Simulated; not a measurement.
# Lu2Si2O7, PBE: a self-consistent calculation at fixed positions

Program: an electronic-structure code (development build), plane waves with its own PAW datasets. The cell is strained, with displaced atoms. It was generated, and needn't be a real material. It carries a charge of -1 e.

## Input

Lengths are in Å, energies in eV and positions fractional. Keys for the starting density, mixing and convergence are left out.

```yaml
crystal:
  lattice:
    - [3.522165, 4.655088, -0.012738]
    - [3.387855, -4.552291, -0.0812]
    - [1.064176, -0.020833, -4.66566]
  atoms:
    - { symbol: Lu, position: [0.317182, 0.696744, 0.996791] }
    - { symbol: Lu, position: [0.691944, 0.310235, 0.000277] }
    - { symbol: Si, position: [0.208071, 0.227817, 0.603062] }
    - { symbol: Si, position: [0.794434, 0.780128, 0.417504] }
    - { symbol: O, position: [0.010165, 0.006094, 0.492308] }
    - { symbol: O, position: [0.386229, 0.390048, 0.275089] }
    - { symbol: O, position: [0.617346, 0.608749, 0.723825] }
    - { symbol: O, position: [0.411111, 0.08497, 0.783817] }
    - { symbol: O, position: [0.921029, 0.614901, 0.223722] }
    - { symbol: O, position: [0.601768, 0.931329, 0.224227] }
    - { symbol: O, position: [0.071825, 0.387356, 0.767294] }
kpoints:
  mp_grid: { grid: [3, 4, 4], shift: [0.0, 0.5, 0.5] }
magnetization:
  spin_polarized: false
scf:
  occupations: { method: cold, width: 0.0242 }
  lower_state_search: "off"
hamiltonian:
  pseudopotentials: { kind: paw }
  xc: pbe
total_charge: -1
basis:
  ecutwfc: 420
```

## Result

- Free energy: -34712.7393 eV per cell, -3155.7036 eV per atom (its zero depends on the PAW datasets)
- Energy extrapolated to zero smearing: -34712.7394 eV per cell
- Valence electrons: 101
- k-points at the start of the run: 24
- Spin: not polarised

Electrons near each atom are the smooth valence density's integral over a sphere (radii in Å: Lu 1.40, Si 1.40, O 0.95). The spheres may overlap, only waves up to 11 Å⁻¹ are summed, and the values aren't ionic charges.

| Atom | Electrons |
|---|---|
| Lu 1 | 23.05 |
| Lu 2 | 23.14 |
| Si 3 | 6.21 |
| Si 4 | 6.16 |
| O 5 | 5.95 |
| O 6 | 5.83 |
| O 7 | 5.87 |
| O 8 | 5.76 |
| O 9 | 5.82 |
| O 10 | 5.75 |
| O 11 | 5.87 |

Long-wave Fourier components of the smooth valence density, as the integral over the cell of the density times exp(-iG·r), in electrons:

| h k l | d, Å | Re | Im |
|---|---|---|---|
| 1 0 0 | 5.509 | -17.4 | 0.79 |
| 0 1 0 | 5.343 | -15.8 | -0.39 |
| 0 0 1 | 4.650 | 34.3 | 0.30 |
| 1 -1 0 | 4.602 | -19.0 | -0.22 |
| 1 0 1 | 3.928 | -14.2 | 0.41 |
| 0 1 1 | 3.909 | -10.9 | -0.40 |
| 1 1 0 | 3.357 | 21.6 | -1.54 |
| 1 -1 -1 | 3.297 | -35.3 | 0.33 |
| 1 0 -1 | 3.269 | -23.0 | 0.99 |
| 1 -1 1 | 3.246 | -36.1 | -0.73 |
| 0 1 -1 | 3.209 | -20.9 | 1.01 |
| 1 1 1 | 3.090 | 41.3 | -1.30 |
| 2 -1 0 | 2.825 | 28.8 | -1.20 |
| 1 -2 0 | 2.757 | 23.9 | 0.53 |

This state isn't known to be the ground state.
